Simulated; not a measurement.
# Se4SnCdH2, PBE: a self-consistent calculation at fixed positions

Program: an electronic-structure code (development build), plane waves with its own PAW datasets. The cell is a known structure type with other elements put in, then strained and with its atoms displaced. It was generated, and needn't be a real material.

## Input

Lengths are in Å, energies in eV and positions fractional. Keys for the starting density, mixing and convergence are left out.

```yaml
crystal:
  lattice:
    - [-0.017246, 5.796729, 0.038604]
    - [5.747633, -0.017246, 0.013527]
    - [2.851972, 2.852009, -5.51034]
  atoms:
    - { symbol: Se, position: [0.378444, 0.388029, 0.721672] }
    - { symbol: Se, position: [0.628406, 0.165734, 0.247113] }
    - { symbol: Se, position: [0.908021, 0.904174, 0.652743] }
    - { symbol: Se, position: [0.155964, 0.596571, 0.25623] }
    - { symbol: Sn, position: [0.48444, 0.514629, 0.992317] }
    - { symbol: Cd, position: [0.074138, 0.002639, 0.950488] }
    - { symbol: H, position: [0.743395, 0.245513, 0.512798] }
    - { symbol: H, position: [0.315026, 0.805763, 0.4422] }
kpoints:
  mp_grid: { grid: [4, 4, 3], shift: [0.0, 0.0, 0.0] }
magnetization:
  spin_polarized: false
scf:
  occupations: { method: fermi_dirac }
  lower_state_search: "off"
hamiltonian:
  pseudopotentials: { kind: paw }
  xc: pbe
basis:
  ecutwfc: 420
```

## Result

- Free energy: -36184.5803 eV per cell, -4523.0725 eV per atom (its zero depends on the PAW datasets)
- Energy extrapolated to zero smearing: -36184.5726 eV per cell
- Valence electrons: 100
- k-points at the start of the run: 26
- Spin: not polarised

Electrons near each atom are the smooth valence density's integral over a sphere (radii in Å: Se 1.40, Sn 1.40, Cd 1.40, H 0.66). The spheres may overlap, only waves up to 11 Å⁻¹ are summed, and the values aren't ionic charges.

| Atom | Electrons |
|---|---|
| Se 1 | 15.12 |
| Se 2 | 14.92 |
| Se 3 | 14.83 |
| Se 4 | 15.20 |
| Sn 5 | 12.54 |
| Cd 6 | 18.84 |
| H 7 | 0.42 |
| H 8 | 0.42 |

Long-wave Fourier components of the smooth valence density, as its integral over the cell times exp(-iG·r), in electrons:

| h k l | d, Å | Re | Im |
|---|---|---|---|
| 0 0 1 | 5.536 | 15.6 | 2.91 |
| 1 0 0 | 5.164 | 3.52 | -12.2 |
| 0 1 0 | 5.111 | 2.75 | -4.49 |
| 1 0 1 | 5.107 | 2.23 | -4.73 |
| 0 1 1 | 5.091 | -0.43 | 5.32 |
| 1 -1 0 | 4.094 | 23.7 | -2.77 |
| 1 1 1 | 4.069 | 23.9 | -9.57 |
| 1 -1 -1 | 3.301 | 10.6 | -51.7 |
| 1 1 0 | 3.299 | 31.4 | 37.8 |
| 1 -1 1 | 3.282 | 16.4 | 42.7 |
| 1 1 2 | 3.259 | 31.3 | -38.6 |
| 1 0 -1 | 3.132 | -3.65 | -13.2 |
| 0 1 -1 | 3.112 | 2.31 | -8.61 |
| 0 1 2 | 3.099 | 13.6 | 9.06 |

This state isn't known to be the ground state.
